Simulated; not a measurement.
# Nd2F2Se2, PBE +U: a self-consistent calculation at fixed positions

Program: an electronic-structure code (development build), plane waves with its own PAW datasets. The cell is a known structure type with other elements put in, at an estimated volume. It was generated, and needn't be a real material.

## Input

Lengths are in Å, energies in eV and positions fractional. Keys for the starting density, mixing and convergence are left out.

```yaml
crystal:
  lattice:
    - [3.993742, 0.0, 0.0]
    - [0.0, 3.993742, 0.0]
    - [0.0, 0.0, 7.021536]
  atoms:
    - { symbol: Nd, position: [0.25, 0.25, 0.2303] }
    - { symbol: Nd, position: [0.75, 0.75, 0.7697] }
    - { symbol: F, position: [0.75, 0.25, 0.0] }
    - { symbol: F, position: [0.25, 0.75, 0.0] }
    - { symbol: Se, position: [0.25, 0.25, 0.6478] }
    - { symbol: Se, position: [0.75, 0.75, 0.3522] }
kpoints:
  mp_grid: { grid: [5, 5, 3], shift: [0.5, 0.5, 0.0] }
magnetization:
  spin_polarized: true
scf:
  occupations: { method: fermi_dirac, width: 0.0367 }
hamiltonian:
  pseudopotentials: { kind: paw }
  xc: pbe
  hubbard:
    projectors: all-electron-ortho-atomic
    sites: [{ species: Nd, l: f, u_eff: 4.12 }]
    double_counting: amf
basis:
  ecutwfc: 420
```

## Result

- Free energy: -27235.0962 eV per cell, -4539.1827 eV per atom (its zero depends on the PAW datasets)
- Energy extrapolated to zero smearing: -27235.0962 eV per cell
- Valence electrons: 74
- k-points at the start of the run: 38 (the crystal's symmetry wasn't imposed)
- Spin: collinear
- Total spin moment of the cell: about 2.0 μB

Electrons near each atom are the smooth valence density's integral over a sphere (radii in Å: Nd 1.40, F 0.96, Se 1.40). The spheres may overlap, only waves up to 11 Å⁻¹ are summed, and the values aren't ionic charges. The spin moments are the program's own, from other spheres that don't overlap.

| Atom | Electrons | Spin moment, μB |
|---|---|---|
| Nd 1 | 11.42 | 0.95 |
| Nd 2 | 11.42 | 0.95 |
| F 3 | 6.71 | 0.00 |
| F 4 | 6.71 | 0.00 |
| Se 5 | 15.19 | 0.00 |
| Se 6 | 15.19 | 0.00 |

Long-wave Fourier components of the smooth valence density, as its integral over the cell times exp(-iG·r), in electrons:

| h k l | d, Å | Re | Im |
|---|---|---|---|
| 0 0 1 | 7.021 | -1.47 | 0.00 |
| 0 0 2 | 3.511 | -10.1 | 0.00 |
| 0 1 1 | 3.471 | 3.94 | 0.00 |
| 0 1 -1 | 3.471 | -3.94 | 0.00 |
| 1 0 1 | 3.471 | 3.94 | 0.00 |
| 1 0 -1 | 3.471 | -3.94 | 0.00 |
| 1 1 0 | 2.824 | -22.5 | 0.00 |
| 1 -1 0 | 2.824 | 22.5 | 0.00 |
| 0 1 2 | 2.637 | -21.8 | 0.00 |
| 0 1 -2 | 2.637 | 21.8 | 0.00 |
| 1 0 2 | 2.637 | -21.8 | 0.00 |
| 1 0 -2 | 2.637 | 21.8 | 0.00 |
| 1 1 1 | 2.620 | 20.7 | 0.00 |
| 1 1 -1 | 2.620 | 20.7 | 0.00 |

This state isn't known to be the ground state. An open f shell has many self-consistent states, and a run often ends in a higher one.
